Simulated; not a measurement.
# Co7Ga6, PBEsol: a self-consistent calculation at fixed positions

Program: an electronic-structure code (development build), plane waves with its own PAW datasets. The cell is a known structure type with other elements put in, at an estimated volume. It was generated, and needn't be a real material.

## Input

Lengths are in Å, energies in eV and positions fractional. Keys for the starting density, mixing and convergence are left out.

```yaml
crystal:
  lattice:
    - [2.436887, 4.220809, 0.0]
    - [-2.436887, 4.220809, 0.0]
    - [0.0, -2.813873, 8.738743]
  atoms:
    - { symbol: Co, position: [0.0895, 0.0895, 0.7686] }
    - { symbol: Co, position: [0.5896, 0.0895, 0.7686] }
    - { symbol: Co, position: [0.0895, 0.5896, 0.7686] }
    - { symbol: Co, position: [0.4104, 0.9105, 0.2314] }
    - { symbol: Co, position: [0.9105, 0.9105, 0.2314] }
    - { symbol: Co, position: [0.9105, 0.4104, 0.2314] }
    - { symbol: Ga, position: [0.1655, 0.1655, 0.4965] }
    - { symbol: Ga, position: [0.8345, 0.8345, 0.5035] }
    - { symbol: Co, position: [0.0, 0.0, 0.0] }
    - { symbol: Ga, position: [0.4518, 0.4518, 0.3554] }
    - { symbol: Ga, position: [0.5482, 0.5482, 0.6446] }
    - { symbol: Ga, position: [0.3483, 0.3483, 0.0449] }
    - { symbol: Ga, position: [0.6517, 0.6517, 0.9551] }
kpoints:
  mp_grid: { grid: [4, 4, 2], shift: [0.0, 0.0, 0.5] }
magnetization:
  spin_polarized: false
scf:
  occupations: { method: gaussian, width: 0.1322 }
  lower_state_search: "off"
hamiltonian:
  pseudopotentials: { kind: paw }
  xc: pbesol
basis:
  ecutwfc: 420
```

## Result

- Free energy: -58108.9008 eV per cell, -4469.9154 eV per atom (its zero depends on the PAW datasets)
- Energy extrapolated to zero smearing: -58108.7832 eV per cell
- Valence electrons: 197
- k-points at the start of the run: 10
- Spin: not polarised

Electrons near each atom are the smooth valence density's integral over a sphere (radii in Å: Co 1.39, Ga 1.40). The spheres may overlap, only waves up to 11 Å⁻¹ are summed, and the values aren't ionic charges.

| Atom | Electrons |
|---|---|
| Co 1 | 16.84 |
| Co 2 | 16.84 |
| Co 3 | 16.84 |
| Co 4 | 16.84 |
| Co 5 | 16.84 |
| Co 6 | 16.84 |
| Ga 7 | 12.00 |
| Ga 8 | 12.00 |
| Co 9 | 16.79 |
| Ga 10 | 12.23 |
| Ga 11 | 12.23 |
| Ga 12 | 11.87 |
| Ga 13 | 11.87 |

Long-wave Fourier components of the smooth valence density, as its integral over the cell times exp(-iG·r), in electrons:

| h k l | d, Å | Re | Im |
|---|---|---|---|
| 0 0 1 | 8.739 | 11.6 | 0.00 |
| 0 0 2 | 4.369 | -36.5 | 0.00 |
| 1 1 -1 | 4.167 | 17.2 | 0.00 |
| 0 1 0 | 4.167 | 17.2 | 0.00 |
| 1 0 0 | 4.167 | 17.2 | 0.00 |
| 1 1 0 | 4.018 | 2.13 | 0.00 |
| 0 1 -1 | 4.018 | 2.13 | 0.00 |
| 1 0 -1 | 4.018 | 2.13 | 0.00 |
| 1 1 -2 | 3.549 | 11.9 | 0.00 |
| 0 1 1 | 3.549 | 11.9 | 0.00 |
| 1 0 1 | 3.549 | 11.9 | 0.00 |
| 1 1 1 | 3.288 | -5.03 | 0.00 |
| 0 1 -2 | 3.288 | -5.03 | 0.00 |
| 1 0 -2 | 3.288 | -5.03 | 0.00 |

This state isn't known to be the ground state.
